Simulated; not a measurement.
# VMn3, HSE06: a self-consistent calculation at fixed positions

Program: an electronic-structure code (development build), plane waves with its own PAW datasets. The cell is a known structure type with other elements put in, then strained and with its atoms displaced. It was generated, and needn't be a real material.

## Input

Lengths are in Å, energies in eV and positions fractional. Keys for the starting density, mixing and convergence are left out.

```yaml
crystal:
  lattice:
    - [3.762145, -0.073997, -0.028545]
    - [-0.073997, 3.728505, -0.021975]
    - [-0.028545, -0.021975, 3.730787]
  atoms:
    - { symbol: V, position: [0.9999, 0.971795, 0.016716], spin: 2.0 }
    - { symbol: Mn, position: [0.94812, 0.456826, 0.494111], spin: -4.5 }
    - { symbol: Mn, position: [0.495007, 0.024231, 0.5187], spin: 4.5 }
    - { symbol: Mn, position: [0.601547, 0.524438, 0.982226], spin: -4.5 }
kpoints:
  mp_grid: { grid: [5, 5, 5], shift: [0, 0, 0] }
magnetization:
  spin_polarized: true
scf:
  occupations: { method: fermi_dirac, width: 0.1297 }
hamiltonian:
  pseudopotentials: { kind: paw }
  xc: hse06
basis:
  ecutwfc: 420
```

## Result

- Free energy: -14602.6425 eV per cell, -3650.6606 eV per atom (its zero depends on the PAW datasets)
- Energy extrapolated to zero smearing: -14602.5829 eV per cell
- Valence electrons: 58
- k-points at the start of the run: 63
- Spin: collinear
- Total spin moment of the cell: about 1.0 μB

Electrons near each atom are the smooth valence density's integral over a sphere (radii in Å: V 1.40, Mn 1.40). The spheres may overlap, only waves up to 11 Å⁻¹ are summed, and the values aren't ionic charges. The spin moments are the program's own, from other spheres that don't overlap.

| Atom | Electrons | Spin moment, μB |
|---|---|---|
| V 1 | 12.60 | -1.86 |
| Mn 2 | 14.89 | -3.47 |
| Mn 3 | 14.70 | 3.56 |
| Mn 4 | 15.00 | 3.20 |

Long-wave Fourier components of the smooth valence density, as its integral over the cell times exp(-iG·r), in electrons:

| h k l | d, Å | Re | Im |
|---|---|---|---|
| 1 0 0 | 3.760 | -0.32 | 10.4 |
| 0 0 1 | 3.730 | -2.04 | 1.24 |
| 0 1 0 | 3.726 | -1.77 | -1.40 |
| 1 -1 0 | 2.701 | -3.01 | -8.21 |
| 1 0 -1 | 2.669 | 0.90 | 6.08 |
| 0 1 -1 | 2.652 | -2.23 | 7.18 |
| 1 0 1 | 2.628 | -0.09 | -0.12 |
| 0 1 1 | 2.620 | -2.12 | 6.36 |
| 1 1 0 | 2.596 | -3.19 | -9.54 |
| 1 -1 -1 | 2.190 | 28.9 | -2.46 |
| 1 -1 1 | 2.185 | 29.8 | -3.43 |
| 1 1 -1 | 2.150 | 25.5 | -0.33 |
| 1 1 1 | 2.112 | 26.0 | -1.70 |
| 2 0 0 | 1.880 | 19.7 | -1.99 |

This state isn't known to be the ground state.
